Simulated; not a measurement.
# NiO3Ca2, LDA: a self-consistent calculation at fixed positions

Program: an electronic-structure code (development build), plane waves with its own PAW datasets. The cell is a known structure type with other elements put in, at an estimated volume. It was generated, and needn't be a real material.

## Input

Lengths are in Å, energies in eV and positions fractional. Keys for the starting density, mixing and convergence are left out.

```yaml
crystal:
  lattice:
    - [2.390693, 2.254341, 0.0]
    - [2.390693, -2.254341, 0.0]
    - [1.518691, 0.0, -10.617737]
  atoms:
    - { symbol: Ni, position: [0.702, 0.702, 0.495] }
    - { symbol: O, position: [0.183, 0.183, 0.503] }
    - { symbol: O, position: [0.837, 0.837, 0.323] }
    - { symbol: Ca, position: [0.312, 0.312, 0.273] }
    - { symbol: Ca, position: [0.182, 0.182, 0.719] }
    - { symbol: O, position: [0.718, 0.718, 0.662] }
kpoints:
  mp_grid: { grid: [6, 6, 2], shift: [0.0, 0.0, 0.5] }
magnetization:
  spin_polarized: true
  magnetic_field: 195.84
scf:
  occupations: { method: fermi_dirac }
hamiltonian:
  pseudopotentials: { kind: paw }
  xc: lda
basis:
  ecutwfc: 420
```

## Result

- Free energy: -10987.3093 eV per cell, -1831.2182 eV per atom (its zero depends on the PAW datasets)
- Energy extrapolated to zero smearing: -10987.2660 eV per cell
- Valence electrons: 56
- k-points at the start of the run: 21
- Spin: collinear
- Total spin moment of the cell: about 0.1 μB

Electrons near each atom are the smooth valence density's integral over a sphere (radii in Å: Ni 1.38, O 0.95, Ca 1.40). The spheres may overlap, only waves up to 11 Å⁻¹ are summed, and the values aren't ionic charges. The spin moments are the program's own, from other spheres that don't overlap.

| Atom | Electrons | Spin moment, μB |
|---|---|---|
| Ni 1 | 17.95 | 0.04 |
| O 2 | 5.46 | 0.01 |
| O 3 | 5.65 | 0.00 |
| Ca 4 | 8.64 | 0.00 |
| Ca 5 | 8.64 | 0.00 |
| O 6 | 5.66 | 0.00 |

Long-wave Fourier components of the smooth valence density, as its integral over the cell times exp(-iG·r), in electrons:

| h k l | d, Å | Re | Im |
|---|---|---|---|
| 0 0 1 | 10.618 | -32.4 | -0.79 |
| 0 0 2 | 5.309 | 0.85 | -0.51 |
| 0 0 3 | 3.539 | -2.92 | 0.81 |
| 0 1 0 | 3.265 | -0.51 | 6.78 |
| 1 0 0 | 3.265 | -0.51 | 6.78 |
| 0 1 1 | 3.210 | 1.54 | -9.54 |
| 1 0 1 | 3.210 | 1.54 | -9.54 |
| 0 1 -1 | 3.038 | 1.42 | -12.7 |
| 1 0 -1 | 3.038 | 1.42 | -12.7 |
| 0 1 2 | 2.911 | -3.79 | 14.7 |
| 1 0 2 | 2.911 | -3.79 | 14.7 |
| 0 1 -2 | 2.667 | -2.67 | 12.4 |
| 1 0 -2 | 2.667 | -2.67 | 12.4 |
| 0 0 4 | 2.654 | 21.2 | 1.46 |

This state isn't known to be the ground state.
